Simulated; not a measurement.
# Na2OK2Se4Nb2, a composed functional: a self-consistent calculation at fixed positions

Program: an electronic-structure code (development build), plane waves with its own PAW datasets. The cell is a stack of two films. It was generated, and needn't be a real material.

## Input

Lengths are in Å, energies in eV and positions fractional. Keys for the starting density, mixing and convergence are left out.

```yaml
crystal:
  lattice:
    - [3.741064, -0.003765, 0.000979]
    - [-1.873793, 3.235564, -0.003471]
    - [0.005139, -0.018078, 19.634244]
  atoms:
    - { symbol: Na, position: [0.190793, 0.215855, 0.143602] }
    - { symbol: Na, position: [0.014743, 0.536077, 0.038081] }
    - { symbol: O, position: [0.555278, 0.846471, 0.089662] }
    - { symbol: K, position: [0.583121, 0.943591, 0.661139] }
    - { symbol: K, position: [0.549692, 0.951147, 0.255257] }
    - { symbol: Se, position: [0.950468, 0.620776, 0.760175] }
    - { symbol: Se, position: [0.165629, 0.220385, 0.38638] }
    - { symbol: Se, position: [0.98932, 0.662222, 0.920173] }
    - { symbol: Se, position: [0.287065, 0.291429, 0.539602] }
    - { symbol: Nb, position: [0.584435, 0.971564, 0.837719], spin: 1.0 }
    - { symbol: Nb, position: [0.612886, 0.971794, 0.4649], spin: -1.0 }
kpoints:
  mp_grid: { grid: [6, 6, 1], shift: [0.5, 0.0, 0.5] }
magnetization:
  spin_polarized: true
scf:
  occupations: { method: cold, width: 0.1514 }
hamiltonian:
  pseudopotentials: { kind: paw }
  xc: { exchange: r2scan, correlation: pbesol }
basis:
  ecutwfc: 500
```

## Result

- Free energy: -37727.1572 eV per cell, -3429.7416 eV per atom (its zero depends on the PAW datasets)
- Energy extrapolated to zero smearing: -37727.1607 eV per cell
- Valence electrons: 132
- k-points at the start of the run: 18
- Spin: collinear
- Total spin moment of the cell: about 0.2 μB

Electrons near each atom are the smooth valence density's integral over a sphere (radii in Å: Na 1.40, O 0.95, K 1.40, Se 1.40, Nb 1.40). The spheres may overlap, only waves up to 11 Å⁻¹ are summed, and the values aren't ionic charges. The spin moments are the program's own, from other spheres that don't overlap.

| Atom | Electrons | Spin moment, μB |
|---|---|---|
| Na 1 | 8.42 | 0.00 |
| Na 2 | 8.66 | 0.00 |
| O 3 | 5.58 | 0.02 |
| K 4 | 7.97 | 0.00 |
| K 5 | 7.88 | 0.02 |
| Se 6 | 15.40 | 0.00 |
| Se 7 | 15.32 | 0.01 |
| Se 8 | 15.25 | 0.00 |
| Se 9 | 15.33 | 0.00 |
| Nb 10 | 11.20 | 0.01 |
| Nb 11 | 11.34 | 0.01 |

Long-wave Fourier components of the smooth valence density, as its integral over the cell times exp(-iG·r), in electrons:

| h k l | d, Å | Re | Im |
|---|---|---|---|
| 0 0 1 | 19.634 | -3.89 | 11.4 |
| 0 0 2 | 9.817 | 10.6 | 14.0 |
| 0 0 3 | 6.545 | -17.9 | -14.6 |
| 0 0 4 | 4.909 | -1.48 | -1.87 |
| 0 0 5 | 3.927 | -6.55 | 8.29 |
| 0 0 6 | 3.272 | -16.3 | -8.36 |
| 1 -1 0 | 3.241 | -7.91 | 6.59 |
| 1 0 0 | 3.236 | 8.62 | -9.32 |
| 0 1 0 | 3.234 | 6.96 | 0.29 |
| 1 -1 1 | 3.199 | -6.81 | -31.8 |
| 1 -1 -1 | 3.197 | -41.3 | 3.26 |
| 1 0 -1 | 3.193 | 32.4 | 3.94 |
| 1 0 1 | 3.192 | 3.33 | 19.5 |
| 0 1 -1 | 3.192 | 6.79 | 37.8 |

This state isn't known to be the ground state.
